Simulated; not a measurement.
# Na4Bi2, r2SCAN: a self-consistent calculation at fixed positions

Program: an electronic-structure code (development build), plane waves with its own PAW datasets. The cell is a known structure type with other elements put in, at an estimated volume. It was generated, and needn't be a real material.

## Input

Lengths are in Å, energies in eV and positions fractional. Keys for the starting density, mixing and convergence are left out.

```yaml
crystal:
  lattice:
    - [4.74732, 0.0, 0.0]
    - [-2.37366, 4.111303, 0.0]
    - [0.0, 0.0, 7.508876]
  atoms:
    - { symbol: Na, position: [0.3333, 0.6667, 0.454] }
    - { symbol: Na, position: [0.6666, 0.3333, 0.954] }
    - { symbol: Na, position: [0.3333, 0.6667, 0.046] }
    - { symbol: Na, position: [0.6667, 0.3334, 0.546] }
    - { symbol: Bi, position: [0.0, 0.0, 0.25] }
    - { symbol: Bi, position: [0.0, 0.0, 0.75] }
kpoints:
  mp_grid: { grid: [5, 5, 3], shift: [0.0, 0.0, 0.5] }
magnetization:
  spin_polarized: false
scf:
  occupations: { method: fermi_dirac }
  lower_state_search: "off"
hamiltonian:
  pseudopotentials: { kind: paw }
  xc: r2scan
basis:
  ecutwfc: 500
```

## Result

- Free energy: -30778.2419 eV per cell, -5129.7070 eV per atom (its zero depends on the PAW datasets)
- Energy extrapolated to zero smearing: -30778.2189 eV per cell
- Valence electrons: 66
- k-points at the start of the run: 24
- Spin: not polarised

Electrons near each atom are the smooth valence density's integral over a sphere (radii in Å: Na 1.40, Bi 1.40). The spheres may overlap, only waves up to 11 Å⁻¹ are summed, and the values aren't ionic charges.

| Atom | Electrons |
|---|---|
| Na 1 | 8.33 |
| Na 2 | 8.33 |
| Na 3 | 8.33 |
| Na 4 | 8.33 |
| Bi 5 | 12.93 |
| Bi 6 | 12.93 |

Long-wave Fourier components of the smooth valence density, as its integral over the cell times exp(-iG·r), in electrons:

| h k l | d, Å | Re | Im |
|---|---|---|---|
| 1 0 0 | 4.111 | 6.16 | 0.00 |
| 0 1 0 | 4.111 | 6.16 | 0.00 |
| 1 -1 0 | 4.111 | 6.15 | 0.00 |
| 0 0 2 | 3.754 | 4.22 | 0.00 |
| 0 1 1 | 3.606 | 7.01 | 0.00 |
| 0 1 -1 | 3.606 | -7.00 | 0.00 |
| 1 0 1 | 3.606 | -7.01 | 0.00 |
| 1 0 -1 | 3.606 | 7.00 | 0.00 |
| 1 -1 1 | 3.606 | 7.00 | 0.00 |
| 1 -1 -1 | 3.606 | -7.00 | 0.00 |
| 0 1 2 | 2.772 | -25.1 | 0.00 |
| 0 1 -2 | 2.772 | -25.1 | 0.00 |
| 1 0 2 | 2.772 | -25.1 | 0.00 |
| 1 0 -2 | 2.772 | -25.1 | 0.00 |

This state isn't known to be the ground state.
